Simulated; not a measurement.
# SnMg2, r2SCAN: a self-consistent calculation at fixed positions

Program: an electronic-structure code (development build), plane waves with its own PAW datasets. The cell matches entry 1523289 of the Crystallography Open Database, at 1.039 times its volume per atom.

## Input

Lengths are in Å, energies in eV and positions fractional. Keys for the starting density, mixing and convergence are left out.

```yaml
crystal:
  lattice:
    - [0.0, 3.412849, 3.412849]
    - [3.412849, 0.0, 3.412849]
    - [3.412849, 3.412849, 0.0]
  atoms:
    - { symbol: Sn, position: [0.0, 0.0, 0.0] }
    - { symbol: Mg, position: [0.25, 0.25, 0.25] }
    - { symbol: Mg, position: [0.75, 0.75, 0.75] }
kpoints:
  mp_grid: { grid: [5, 5, 5], shift: [0.0, 0.0, 0.0] }
magnetization:
  spin_polarized: false
scf:
  occupations: { method: fermi_dirac }
  lower_state_search: "off"
hamiltonian:
  pseudopotentials: { kind: paw }
  xc: r2scan
basis:
  ecutwfc: 500
```

## Result

- Free energy: -9892.1733 eV per cell, -3297.3911 eV per atom (its zero depends on the PAW datasets)
- Energy extrapolated to zero smearing: -9892.1685 eV per cell
- Valence electrons: 34
- k-points at the start of the run: 10
- Spin: not polarised

Electrons near each atom are the smooth valence density's integral over a sphere (radii in Å: Sn 1.40, Mg 1.40). The spheres may overlap, only waves up to 11 Å⁻¹ are summed, and the values aren't ionic charges.

| Atom | Electrons |
|---|---|
| Sn 1 | 12.43 |
| Mg 2 | 8.80 |
| Mg 3 | 8.80 |

Long-wave Fourier components of the smooth valence density, as its integral over the cell times exp(-iG·r), in electrons:

| h k l | d, Å | Re | Im |
|---|---|---|---|
| 0 0 1 | 3.941 | 10.1 | 0.00 |
| 0 1 0 | 3.941 | 10.1 | 0.00 |
| 1 0 0 | 3.941 | 10.1 | 0.00 |
| 1 1 1 | 3.941 | 10.1 | 0.00 |
| 0 1 1 | 3.413 | -5.73 | 0.00 |
| 1 0 1 | 3.413 | -5.73 | 0.00 |
| 1 1 0 | 3.413 | -5.73 | 0.00 |
| 0 1 -1 | 2.413 | 19.2 | 0.00 |
| 1 0 -1 | 2.413 | 19.2 | 0.00 |
| 1 1 2 | 2.413 | 19.2 | 0.00 |
| 1 2 1 | 2.413 | 19.2 | 0.00 |
| 1 -1 0 | 2.413 | 19.2 | 0.00 |
| 2 1 1 | 2.413 | 19.2 | 0.00 |
| 0 1 2 | 2.058 | 5.28 | 0.00 |

This state isn't known to be the ground state.
